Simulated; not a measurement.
# Y2Se6Ag2Ba2S, r2SCAN: a self-consistent calculation at fixed positions

Program: an electronic-structure code (development build), plane waves with its own PAW datasets. The cell is a crystal's, with a point defect. It was generated, and needn't be a real material.

## Input

Lengths are in Å, energies in eV and positions fractional. Keys for the starting density, mixing and convergence are left out.

```yaml
crystal:
  lattice:
    - [4.457982, -0.003123, 0.032053]
    - [2.23416, -7.204391, 0.141075]
    - [-0.080422, 0.189596, -10.547475]
  atoms:
    - { symbol: "Y", position: [0.038465, 0.979861, 0.02253] }
    - { symbol: "Y", position: [0.991356, 0.982346, 0.512775] }
    - { symbol: Se, position: [0.609537, 0.745284, 0.955811] }
    - { symbol: Se, position: [0.385783, 0.263201, 0.442639] }
    - { symbol: Se, position: [0.405805, 0.294476, 0.052787] }
    - { symbol: Se, position: [0.633817, 0.698388, 0.551405] }
    - { symbol: Ag, position: [0.550261, 0.933405, 0.74313] }
    - { symbol: Ag, position: [0.476398, 0.074676, 0.264934] }
    - { symbol: Se, position: [0.066393, 0.849469, 0.265905] }
    - { symbol: Se, position: [0.87265, 0.196573, 0.756505] }
    - { symbol: Ba, position: [0.295723, 0.476911, 0.724008] }
    - { symbol: Ba, position: [0.716101, 0.515637, 0.25854] }
    - { symbol: S, position: [0.746978, 0.364708, 0.508772] }
kpoints:
  mp_grid: { grid: [4, 3, 2], shift: [0.5, 0.5, 0.0] }
magnetization:
  spin_polarized: false
scf:
  occupations: { method: fermi_dirac }
  lower_state_search: "off"
hamiltonian:
  pseudopotentials: { kind: paw }
  xc: r2scan
basis:
  ecutwfc: 500
```

## Result

- Free energy: -68647.4655 eV per cell, -5280.5743 eV per atom (its zero depends on the PAW datasets)
- Energy extrapolated to zero smearing: -68647.4648 eV per cell
- Valence electrons: 182
- k-points at the start of the run: 12
- Spin: not polarised

Electrons near each atom are the smooth valence density's integral over a sphere (radii in Å: Y 1.40, Se 1.40, Ag 1.40, Ba 1.40, S 1.32). The spheres may overlap, only waves up to 11 Å⁻¹ are summed, and the values aren't ionic charges.

| Atom | Electrons |
|---|---|
| Y 1 | 8.70 |
| Y 2 | 8.78 |
| Se 3 | 15.09 |
| Se 4 | 15.57 |
| Se 5 | 14.99 |
| Se 6 | 15.19 |
| Ag 7 | 18.06 |
| Ag 8 | 18.23 |
| Se 9 | 15.20 |
| Se 10 | 15.14 |
| Ba 11 | 7.40 |
| Ba 12 | 7.38 |
| S 13 | 5.76 |

Long-wave Fourier components of the smooth valence density, as its integral over the cell times exp(-iG·r), in electrons:

| h k l | d, Å | Re | Im |
|---|---|---|---|
| 0 0 1 | 10.542 | -10.6 | -1.56 |
| 0 1 0 | 7.199 | 33.9 | -5.09 |
| 0 1 -1 | 6.045 | 8.26 | 7.37 |
| 0 1 1 | 5.850 | -1.90 | 0.16 |
| 0 0 2 | 5.271 | -8.01 | -0.47 |
| 0 1 -2 | 4.326 | -26.4 | -2.60 |
| 1 1 0 | 4.259 | -14.3 | 3.25 |
| 1 0 0 | 4.257 | -37.1 | 11.7 |
| 0 1 2 | 4.183 | -22.9 | 8.11 |
| 1 1 -1 | 3.983 | -21.6 | 1.96 |
| 1 0 -1 | 3.952 | 20.9 | -2.94 |
| 1 0 1 | 3.942 | -23.4 | -5.99 |
| 1 1 1 | 3.916 | 21.7 | 1.03 |
| 0 2 0 | 3.600 | -19.2 | 10.3 |

This state isn't known to be the ground state.
